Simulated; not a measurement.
# Ba2O6H3, PBE: a self-consistent calculation at fixed positions

Program: an electronic-structure code (development build), plane waves with its own PAW datasets. The cell is a crystal's, with a point defect. It was generated, and needn't be a real material.

## Input

Lengths are in Å, energies in eV and positions fractional. Keys for the starting density, mixing and convergence are left out.

```yaml
crystal:
  lattice:
    - [3.661898, 5.808595, -0.015549]
    - [-3.5311, 5.733079, -0.044279]
    - [0.015818, -0.019018, 3.754802]
  atoms:
    - { symbol: Ba, position: [0.310819, 0.347413, 0.02007] }
    - { symbol: Ba, position: [0.656178, 0.688972, 0.023871] }
    - { symbol: O, position: [0.176547, 0.012615, 0.967122] }
    - { symbol: O, position: [0.013907, 0.819948, 0.994744] }
    - { symbol: O, position: [0.833666, 0.1826, 0.00734] }
    - { symbol: O, position: [0.455022, 0.540566, 0.533095] }
    - { symbol: O, position: [0.54742, 0.996457, 0.482605] }
    - { symbol: O, position: [0.9947, 0.44501, 0.497302] }
    - { symbol: H, position: [0.307237, 0.703277, 0.519225] }
    - { symbol: H, position: [0.686148, 0.994355, 0.481311] }
    - { symbol: H, position: [0.98305, 0.315801, 0.511788] }
kpoints:
  mp_grid: { grid: [3, 3, 5], shift: [0.0, 0.5, 0.0] }
magnetization:
  spin_polarized: false
scf:
  occupations: { method: fermi_dirac }
  lower_state_search: "off"
hamiltonian:
  pseudopotentials: { kind: paw }
  xc: pbe
basis:
  ecutwfc: 420
```

## Result

- Free energy: -15346.0609 eV per cell, -1395.0964 eV per atom (its zero depends on the PAW datasets)
- Energy extrapolated to zero smearing: -15345.8880 eV per cell
- Valence electrons: 59
- k-points at the start of the run: 23
- Spin: not polarised

Electrons near each atom are the smooth valence density's integral over a sphere (radii in Å: Ba 1.40, O 0.95, H 0.66). The spheres may overlap, only waves up to 11 Å⁻¹ are summed, and the values aren't ionic charges.

| Atom | Electrons |
|---|---|
| Ba 1 | 7.38 |
| Ba 2 | 7.40 |
| O 3 | 5.19 |
| O 4 | 5.20 |
| O 5 | 5.17 |
| O 6 | 5.68 |
| O 7 | 5.84 |
| O 8 | 5.85 |
| H 9 | 0.75 |
| H 10 | 1.12 |
| H 11 | 1.22 |

Long-wave Fourier components of the smooth valence density, as its integral over the cell times exp(-iG·r), in electrons:

| h k l | d, Å | Re | Im |
|---|---|---|---|
| 1 0 0 | 6.164 | -1.00 | -1.01 |
| 0 1 0 | 6.044 | -1.65 | -0.01 |
| 1 1 0 | 5.770 | -2.40 | -1.32 |
| 0 0 1 | 3.755 | 6.79 | 0.06 |
| 1 -1 0 | 3.596 | 4.05 | 4.43 |
| 2 1 0 | 3.423 | 5.13 | -2.70 |
| 1 2 0 | 3.361 | 1.86 | 0.96 |
| 1 0 1 | 3.209 | 10.6 | -0.67 |
| 0 1 -1 | 3.207 | 8.86 | 0.47 |
| 1 0 -1 | 3.204 | 7.51 | -1.61 |
| 0 1 1 | 3.172 | 8.02 | 0.22 |
| 1 1 -1 | 3.162 | 7.41 | -2.58 |
| 1 1 1 | 3.132 | 8.97 | 2.22 |
| 2 0 0 | 3.082 | 7.61 | -1.04 |

This state isn't known to be the ground state.
